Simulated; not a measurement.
# Ba2BiFO6, a composed functional: a self-consistent calculation at fixed positions

Program: an electronic-structure code (development build), plane waves with its own PAW datasets. The cell is a known structure type with other elements put in, at an estimated volume. It was generated, and needn't be a real material.

## Input

Lengths are in Å, energies in eV and positions fractional. Keys for the starting density, mixing and convergence are left out.

```yaml
crystal:
  lattice:
    - [0.0, 4.131846, 4.131846]
    - [4.131846, 0.0, 4.131846]
    - [4.131846, 4.131846, 0.0]
  atoms:
    - { symbol: Ba, position: [0.25, 0.25, 0.25] }
    - { symbol: Ba, position: [0.75, 0.75, 0.75] }
    - { symbol: Bi, position: [0.0, 0.0, 0.0] }
    - { symbol: F, position: [0.5, 0.5, 0.5] }
    - { symbol: O, position: [0.754, 0.246, 0.246] }
    - { symbol: O, position: [0.246, 0.754, 0.246] }
    - { symbol: O, position: [0.246, 0.754, 0.754] }
    - { symbol: O, position: [0.754, 0.246, 0.754] }
    - { symbol: O, position: [0.246, 0.246, 0.754] }
    - { symbol: O, position: [0.754, 0.754, 0.246] }
kpoints:
  mp_grid: { grid: [4, 4, 4], shift: [0.0, 0.0, 0.0] }
magnetization:
  spin_polarized: false
scf:
  occupations: { method: fermi_dirac }
  lower_state_search: "off"
hamiltonian:
  pseudopotentials: { kind: paw }
  xc: { exchange: r2scan, correlation: pbesol }
basis:
  ecutwfc: 500
```

## Result

- Free energy: -28598.5310 eV per cell, -2859.8531 eV per atom (its zero depends on the PAW datasets)
- Energy extrapolated to zero smearing: -28598.4242 eV per cell
- Valence electrons: 78
- k-points at the start of the run: 8
- Spin: not polarised

Electrons near each atom are the smooth valence density's integral over a sphere (radii in Å: Ba 1.40, Bi 1.40, F 0.96, O 0.95). The spheres may overlap, only waves up to 11 Å⁻¹ are summed, and the values aren't ionic charges.

| Atom | Electrons |
|---|---|
| Ba 1 | 7.35 |
| Ba 2 | 7.35 |
| Bi 3 | 13.52 |
| F 4 | 6.43 |
| O 5 | 5.58 |
| O 6 | 5.58 |
| O 7 | 5.58 |
| O 8 | 5.58 |
| O 9 | 5.58 |
| O 10 | 5.58 |

Long-wave Fourier components of the smooth valence density, as its integral over the cell times exp(-iG·r), in electrons:

| h k l | d, Å | Re | Im |
|---|---|---|---|
| 0 0 1 | 4.771 | 5.55 | 0.00 |
| 0 1 0 | 4.771 | 5.55 | 0.00 |
| 1 0 0 | 4.771 | 5.55 | 0.00 |
| 1 1 1 | 4.771 | 5.55 | 0.00 |
| 0 1 1 | 4.132 | 15.7 | 0.00 |
| 1 0 1 | 4.132 | 15.7 | 0.00 |
| 1 1 0 | 4.132 | 15.7 | 0.00 |
| 0 1 -1 | 2.922 | 10.4 | 0.00 |
| 1 0 -1 | 2.922 | 10.4 | 0.00 |
| 1 1 2 | 2.922 | 10.4 | 0.00 |
| 1 2 1 | 2.922 | 10.4 | 0.00 |
| 1 -1 0 | 2.922 | 10.4 | 0.00 |
| 2 1 1 | 2.922 | 10.4 | 0.00 |
| 0 1 2 | 2.492 | 1.32 | 0.00 |

This state isn't known to be the ground state.
